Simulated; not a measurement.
# Pd4Sm4Sn4, PBE: a self-consistent calculation at fixed positions

Program: an electronic-structure code (development build), plane waves with its own PAW datasets. The cell is a crystal's, with a point defect. It was generated, and needn't be a real material.

## Input

Lengths are in Å, energies in eV and positions fractional. Keys for the starting density, mixing and convergence are left out.

```yaml
crystal:
  lattice:
    - [7.397498, 0.067477, -0.005201]
    - [0.042247, 4.689102, -0.038528]
    - [-0.005552, -0.065687, 7.888851]
  atoms:
    - { symbol: Pd, position: [0.998342, 0.250018, 0.704339] }
    - { symbol: Sm, position: [0.499897, 0.760202, 0.204264] }
    - { symbol: Sm, position: [0.500028, 0.239984, 0.794511] }
    - { symbol: Sm, position: [0.007379, 0.765542, 0.29968] }
    - { symbol: Pd, position: [0.205159, 0.245096, 0.093355] }
    - { symbol: Sm, position: [0.29887, 0.743836, 0.586123] }
    - { symbol: Pd, position: [0.694539, 0.251592, 0.406911] }
    - { symbol: Pd, position: [0.805074, 0.762282, 0.907104] }
    - { symbol: Sn, position: [0.301112, 0.246375, 0.408995] }
    - { symbol: Sn, position: [0.197908, 0.74391, 0.902365] }
    - { symbol: Sn, position: [0.794909, 0.248234, 0.091477] }
    - { symbol: Sn, position: [0.698249, 0.755618, 0.587557] }
kpoints:
  mp_grid: { grid: [3, 4, 3], shift: [0.5, 0.0, 0.5] }
magnetization:
  spin_polarized: false
scf:
  occupations: { method: fermi_dirac }
  lower_state_search: "off"
hamiltonian:
  pseudopotentials: { kind: paw }
  xc: pbe
basis:
  ecutwfc: 420
```

## Result

- Free energy: -84954.2232 eV per cell, -7079.5186 eV per atom (its zero depends on the PAW datasets)
- Energy extrapolated to zero smearing: -84952.7335 eV per cell
- Valence electrons: 192
- k-points at the start of the run: 19
- Spin: not polarised

Electrons near each atom are the smooth valence density's integral over a sphere (radii in Å: Pd 1.40, Sm 1.40, Sn 1.40). The spheres may overlap, only waves up to 11 Å⁻¹ are summed, and the values aren't ionic charges.

| Atom | Electrons |
|---|---|
| Pd 1 | 16.98 |
| Sm 2 | 13.71 |
| Sm 3 | 13.74 |
| Sm 4 | 13.72 |
| Pd 5 | 17.32 |
| Sm 6 | 14.18 |
| Pd 7 | 17.33 |
| Pd 8 | 17.27 |
| Sn 9 | 12.60 |
| Sn 10 | 12.43 |
| Sn 11 | 12.38 |
| Sn 12 | 12.41 |

Long-wave Fourier components of the smooth valence density, as the integral over the cell of the density times exp(-iG·r), in electrons:

| h k l | d, Å | Re | Im |
|---|---|---|---|
| 0 0 1 | 7.888 | 0.06 | 0.80 |
| 1 0 0 | 7.397 | 2.40 | 1.47 |
| 1 0 -1 | 5.399 | 14.4 | -6.26 |
| 1 0 1 | 5.392 | 10.2 | 3.17 |
| 0 1 0 | 4.688 | 4.04 | -6.00 |
| 0 1 -1 | 4.060 | 7.22 | 3.68 |
| 0 1 1 | 4.001 | -5.02 | 1.62 |
| 1 1 0 | 3.993 | -2.12 | 0.89 |
| 0 0 2 | 3.944 | -1.30 | 2.29 |
| 1 -1 0 | 3.928 | 2.24 | 1.96 |
| 2 0 0 | 3.698 | -27.2 | -2.64 |
| 1 1 -1 | 3.583 | -11.2 | 3.54 |
| 1 1 1 | 3.541 | -9.03 | -1.47 |
| 1 -1 1 | 3.535 | 5.42 | 0.80 |

This state isn't known to be the ground state. Spin polarisation was switched off, and a magnetic state may lie much lower.
